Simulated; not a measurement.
# B4Tb2, PBE: a self-consistent calculation at fixed positions

Program: an electronic-structure code (development build), plane waves with its own PAW datasets. The cell matches entry 1510844 of the Crystallography Open Database, at 1.000 times its volume per atom.

## Input

Lengths are in Å, energies in eV and positions fractional. Keys for the starting density, mixing and convergence are left out.

```yaml
crystal:
  lattice:
    - [3.29668007, 0.0, 3.88924839]
    - [-1.64834004, 2.85500915, 0.0]
    - [3.29668007, 0.0, -3.88924839]
  atoms:
    - { symbol: B, position: [0.41665, 0.6667, 0.91665] }
    - { symbol: B, position: [0.91665, 0.6667, 0.41665] }
    - { symbol: B, position: [0.0833, 0.3333, 0.5833] }
    - { symbol: B, position: [0.5833, 0.3333, 0.0833] }
    - { symbol: Tb, position: [0.0, 0.0, 0.0], spin: 6, spin_axis: [0.6466, 0.0, -0.76283] }
    - { symbol: Tb, position: [0.5, 0.0, 0.5], spin: 6, spin_axis: [0.6466, 0.0, -0.76283] }
kpoints:
  mp_grid: { grid: [4, 6, 4], shift: [0.0, 0.0, 0.0] }
magnetization:
  noncollinear: true
  spin_orbit: false
scf:
  occupations: { method: fermi_dirac, width: 0.0361 }
hamiltonian:
  pseudopotentials: { kind: paw }
  xc: pbe
basis:
  ecutwfc: 420
```

## Result

- Free energy: -20514.4347 eV per cell, -3419.0724 eV per atom (its zero depends on the PAW datasets)
- Energy extrapolated to zero smearing: -20514.4157 eV per cell
- Valence electrons: 50
- k-points at the start of the run: 34
- Spin: spinor wavefunctions
- Total spin moment of the cell: about (8.0, 0.0, -9.5) μB

Electrons near each atom are the smooth valence density's integral over a sphere (radii in Å: B 1.15, Tb 1.40). The spheres may overlap, only waves up to 11 Å⁻¹ are summed, and the values aren't ionic charges. The spin moments are the program's own, under a smooth weight round each atom that overlaps its neighbours', so an atom can show some of a neighbour's spin and they needn't add up to the total.

| Atom | Electrons | Spin moment (x, y, z), μB |
|---|---|---|
| B 1 | 2.94 | 0.03, 0.00, -0.03 |
| B 2 | 2.94 | 0.03, 0.00, -0.03 |
| B 3 | 2.94 | 0.03, 0.00, -0.03 |
| B 4 | 2.94 | 0.03, 0.00, -0.03 |
| Tb 5 | 16.94 | 3.81, 0.00, -4.49 |
| Tb 6 | 16.94 | 3.81, 0.00, -4.49 |

Long-wave Fourier components of the smooth valence density, as its integral over the cell times exp(-iG·r), in electrons:

| h k l | d, Å | Re | Im |
|---|---|---|---|
| 1 0 -1 | 3.889 | 19.7 | 0.00 |
| 0 1 0 | 2.855 | 19.4 | 0.00 |
| 1 -1 1 | 2.855 | 19.4 | 0.00 |
| 1 0 1 | 2.855 | 19.4 | 0.00 |
| 1 -1 -1 | 2.301 | 19.5 | 0.00 |
| 1 1 -1 | 2.301 | 19.5 | 0.00 |
| 0 1 -2 | 2.301 | 19.5 | 0.00 |
| 2 -1 0 | 2.301 | 19.5 | 0.00 |
| 0 0 2 | 2.301 | 19.5 | 0.00 |
| 2 0 0 | 2.301 | 19.5 | 0.00 |
| 2 0 -2 | 1.945 | 16.0 | 0.00 |
| 1 -2 1 | 1.648 | 11.5 | 0.00 |
| 1 1 1 | 1.648 | 11.5 | 0.00 |
| 2 -1 2 | 1.648 | 11.5 | 0.00 |

This state isn't known to be the ground state. An open f shell has many self-consistent states, and a run often ends in a higher one.
